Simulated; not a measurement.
# F6Li2ZrCdPd3N, PBE: a self-consistent calculation at fixed positions

Program: an electronic-structure code (development build), plane waves with its own PAW datasets. The cell is a stack of two films. It was generated, and needn't be a real material.

## Input

Lengths are in Å, energies in eV and positions fractional. Keys for the starting density, mixing and convergence are left out.

```yaml
crystal:
  lattice:
    - [4.462502, -0.04563, -0.017712]
    - [-1.187724, -4.141608, -0.009838]
    - [-0.036722, 0.032952, 9.404915]
  atoms:
    - { symbol: F, position: [0.168544, 0.549263, 0.343359] }
    - { symbol: F, position: [0.50955, 0.218241, 0.336864] }
    - { symbol: F, position: [0.834306, 0.877079, 0.338609] }
    - { symbol: F, position: [0.824591, 0.230421, 0.075518] }
    - { symbol: F, position: [0.181545, 0.881181, 0.075553] }
    - { symbol: F, position: [0.486974, 0.54417, 0.071112] }
    - { symbol: Li, position: [0.848607, 0.547184, 0.505012] }
    - { symbol: Li, position: [0.488443, 0.881309, 0.487095] }
    - { symbol: Zr, position: [0.17788, 0.219028, 0.210166] }
    - { symbol: Cd, position: [0.613749, 0.782717, 0.713391] }
    - { symbol: Pd, position: [0.11139, 0.255394, 0.70461] }
    - { symbol: Pd, position: [0.114167, 0.783597, 0.887017] }
    - { symbol: Pd, position: [0.626244, 0.277616, 0.891718] }
    - { symbol: "N", position: [0.102998, 0.299539, 0.895798] }
kpoints:
  mp_grid: { grid: [4, 4, 2], shift: [0.5, 0.5, 0.0] }
magnetization:
  spin_polarized: false
scf:
  occupations: { method: cold, width: 0.0277 }
  lower_state_search: "off"
hamiltonian:
  pseudopotentials: { kind: paw }
  xc: pbe
basis:
  ecutwfc: 420
```

## Result

- Free energy: -39001.8169 eV per cell, -2785.8441 eV per atom (its zero depends on the PAW datasets)
- Energy extrapolated to zero smearing: -39001.8168 eV per cell
- Valence electrons: 139
- k-points at the start of the run: 16
- Spin: not polarised

Electrons near each atom are the smooth valence density's integral over a sphere (radii in Å: F 0.96, Li 1.40, Zr 1.40, Cd 1.40, Pd 1.40, N 1.02). The spheres may overlap, only waves up to 11 Å⁻¹ are summed, and the values aren't ionic charges.

| Atom | Electrons |
|---|---|
| F 1 | 6.80 |
| F 2 | 6.80 |
| F 3 | 6.72 |
| F 4 | 6.82 |
| F 5 | 6.90 |
| F 6 | 6.73 |
| Li 7 | 2.80 |
| Li 8 | 3.07 |
| Zr 9 | 10.73 |
| Cd 10 | 19.00 |
| Pd 11 | 17.70 |
| Pd 12 | 17.83 |
| Pd 13 | 17.57 |
| N 14 | 4.90 |

Long-wave Fourier components of the smooth valence density, as its integral over the cell times exp(-iG·r), in electrons:

| h k l | d, Å | Re | Im |
|---|---|---|---|
| 0 0 1 | 9.405 | 25.5 | 22.6 |
| 0 0 2 | 4.702 | -21.0 | 15.8 |
| 1 0 0 | 4.302 | 4.39 | -5.92 |
| 0 1 0 | 4.154 | 2.19 | -7.92 |
| 1 0 -1 | 3.926 | 9.96 | -3.30 |
| 1 0 1 | 3.898 | -3.42 | -6.14 |
| 0 1 -1 | 3.809 | 5.78 | -8.00 |
| 0 1 1 | 3.790 | -7.33 | -6.02 |
| 1 -1 0 | 3.487 | 5.74 | 5.50 |
| 1 -1 -1 | 3.272 | -1.55 | -19.2 |
| 1 -1 1 | 3.268 | -18.5 | -17.1 |
| 1 0 -2 | 3.189 | 0.20 | 2.06 |
| 1 0 2 | 3.159 | -3.35 | 5.81 |
| 0 0 3 | 3.135 | 16.6 | -8.94 |

This state isn't known to be the ground state.
